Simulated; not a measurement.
# SnTmPd2, PBE +U: a self-consistent calculation at fixed positions

Program: an electronic-structure code (development build), plane waves with its own PAW datasets. The cell is strained, with displaced atoms. It was generated, and needn't be a real material.

## Input

Lengths are in Å, energies in eV and positions fractional. Keys for the starting density, mixing and convergence are left out.

```yaml
crystal:
  lattice:
    - [0.034942, 3.428432, 3.434752]
    - [3.443117, 0.005296, 3.464398]
    - [3.4661, 3.481062, -0.017688]
  atoms:
    - { symbol: Sn, position: [0.017096, 0.983866, 0.0263] }
    - { symbol: Tm, position: [0.513265, 0.468896, 0.494077], spin: 2.0 }
    - { symbol: Pd, position: [0.214478, 0.240191, 0.276385], spin: 1.0 }
    - { symbol: Pd, position: [0.74042, 0.76753, 0.757407], spin: 1.0 }
kpoints:
  mp_grid: { grid: [5, 5, 5], shift: [0.5, 0.5, 0.0] }
magnetization:
  spin_polarized: true
scf:
  occupations: { method: fermi_dirac }
hamiltonian:
  pseudopotentials: { kind: paw }
  xc: pbe
  hubbard:
    projectors: all-electron-ortho-atomic
    sites: [{ species: Tm, l: f, u_eff: 5.59 }]
basis:
  ecutwfc: 420
```

## Result

- Free energy: -32883.5931 eV per cell, -8220.8983 eV per atom (its zero depends on the PAW datasets)
- Energy extrapolated to zero smearing: -32883.5337 eV per cell
- Valence electrons: 73
- k-points at the start of the run: 63
- Spin: collinear
- Total spin moment of the cell: about 1.5 μB

Electrons near each atom are the smooth valence density's integral over a sphere (radii in Å: Sn 1.40, Tm 1.40, Pd 1.40). The spheres may overlap, only waves up to 11 Å⁻¹ are summed, and the values aren't ionic charges. The spin moments are the program's own, from other spheres that don't overlap.

| Atom | Electrons | Spin moment, μB |
|---|---|---|
| Sn 1 | 12.21 | 0.00 |
| Tm 2 | 20.89 | 1.48 |
| Pd 3 | 17.25 | 0.00 |
| Pd 4 | 17.24 | 0.00 |

Eigenvalues of the Hubbard occupation matrices (spin up; spin down):

- Tm 2 4f: 1.00 1.00 1.00 1.00 1.00 1.00 1.00; 0.00 0.54 1.00 1.00 1.00 1.00 1.00

Long-wave Fourier components of the smooth valence density, as its integral over the cell times exp(-iG·r), in electrons:

| h k l | d, Å | Re | Im |
|---|---|---|---|
| 0 0 1 | 4.019 | -9.86 | -2.15 |
| 1 1 1 | 3.991 | -11.0 | -4.43 |
| 0 1 0 | 3.983 | -5.36 | -2.56 |
| 1 0 0 | 3.938 | -5.79 | 0.77 |
| 1 1 0 | 3.458 | 0.67 | -1.15 |
| 1 0 1 | 3.451 | -0.10 | -4.17 |
| 0 1 1 | 3.437 | -0.01 | 6.70 |
| 0 1 -1 | 2.460 | 39.2 | 5.49 |
| 1 1 2 | 2.456 | 39.1 | -1.46 |
| 1 2 1 | 2.442 | 38.4 | 3.94 |
| 1 0 -1 | 2.433 | 38.5 | 3.39 |
| 2 1 1 | 2.426 | 38.5 | 1.97 |
| 1 -1 0 | 2.415 | 38.2 | -1.95 |
| 1 0 2 | 2.098 | -6.56 | -2.28 |

This state isn't known to be the ground state. An open f shell has many self-consistent states, and a run often ends in a higher one.
